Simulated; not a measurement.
# K2O2Os, a composed functional: a self-consistent calculation at fixed positions

Program: an electronic-structure code (development build), plane waves with its own PAW datasets. The cell is a known structure type with other elements put in, at an estimated volume. It was generated, and needn't be a real material.

## Input

Lengths are in Å, energies in eV and positions fractional. Keys for the starting density, mixing and convergence are left out.

```yaml
crystal:
  lattice:
    - [0.0, 4.04474396, 0.0]
    - [4.04474396, 0.0, 0.0]
    - [2.02237198, 2.02237198, -6.38168607]
  atoms:
    - { symbol: K, position: [0.3451, 0.3451, 0.3098] }
    - { symbol: K, position: [0.6549, 0.6549, 0.6902] }
    - { symbol: O, position: [0.1273, 0.1273, 0.7454] }
    - { symbol: O, position: [0.8727, 0.8727, 0.2546] }
    - { symbol: Os, position: [0.0, 0.0, 0.0] }
kpoints:
  mp_grid: { grid: [5, 5, 3], shift: [0.0, 0.0, 0.5] }
magnetization:
  spin_polarized: false
scf:
  occupations: { method: fermi_dirac }
  lower_state_search: "off"
hamiltonian:
  pseudopotentials: { kind: paw }
  xc: { exchange: { slater: 0.13, pbe: 0.87 }, correlation: pbe }
basis:
  ecutwfc: 420
```

## Result

- Free energy: -15525.6667 eV per cell, -3105.1333 eV per atom (its zero depends on the PAW datasets)
- Energy extrapolated to zero smearing: -15525.6664 eV per cell
- Valence electrons: 46
- k-points at the start of the run: 24
- Spin: not polarised

Electrons near each atom are the smooth valence density's integral over a sphere (radii in Å: K 1.40, O 0.95, Os 1.40). The spheres may overlap, only waves up to 11 Å⁻¹ are summed, and the values aren't ionic charges.

| Atom | Electrons |
|---|---|
| K 1 | 7.86 |
| K 2 | 7.86 |
| O 3 | 5.93 |
| O 4 | 5.93 |
| Os 5 | 16.62 |

Long-wave Fourier components of the smooth valence density, as its integral over the cell times exp(-iG·r), in electrons:

| h k l | d, Å | Re | Im |
|---|---|---|---|
| 0 0 1 | 6.382 | 8.33 | 0.00 |
| 0 1 0 | 3.856 | 11.2 | 0.00 |
| 0 1 1 | 3.856 | 11.2 | 0.00 |
| 1 0 0 | 3.856 | 11.2 | 0.00 |
| 1 0 1 | 3.856 | 11.2 | 0.00 |
| 0 0 2 | 3.191 | -7.08 | 0.00 |
| 0 1 2 | 2.931 | 11.9 | 0.00 |
| 0 1 -1 | 2.931 | 11.9 | 0.00 |
| 1 0 2 | 2.931 | 11.9 | 0.00 |
| 1 0 -1 | 2.931 | 11.9 | 0.00 |
| 1 1 1 | 2.860 | 26.7 | 0.00 |
| 1 -1 0 | 2.860 | 26.7 | 0.00 |
| 1 1 0 | 2.610 | 3.91 | 0.00 |
| 1 1 2 | 2.610 | 3.91 | 0.00 |

This state isn't known to be the ground state.
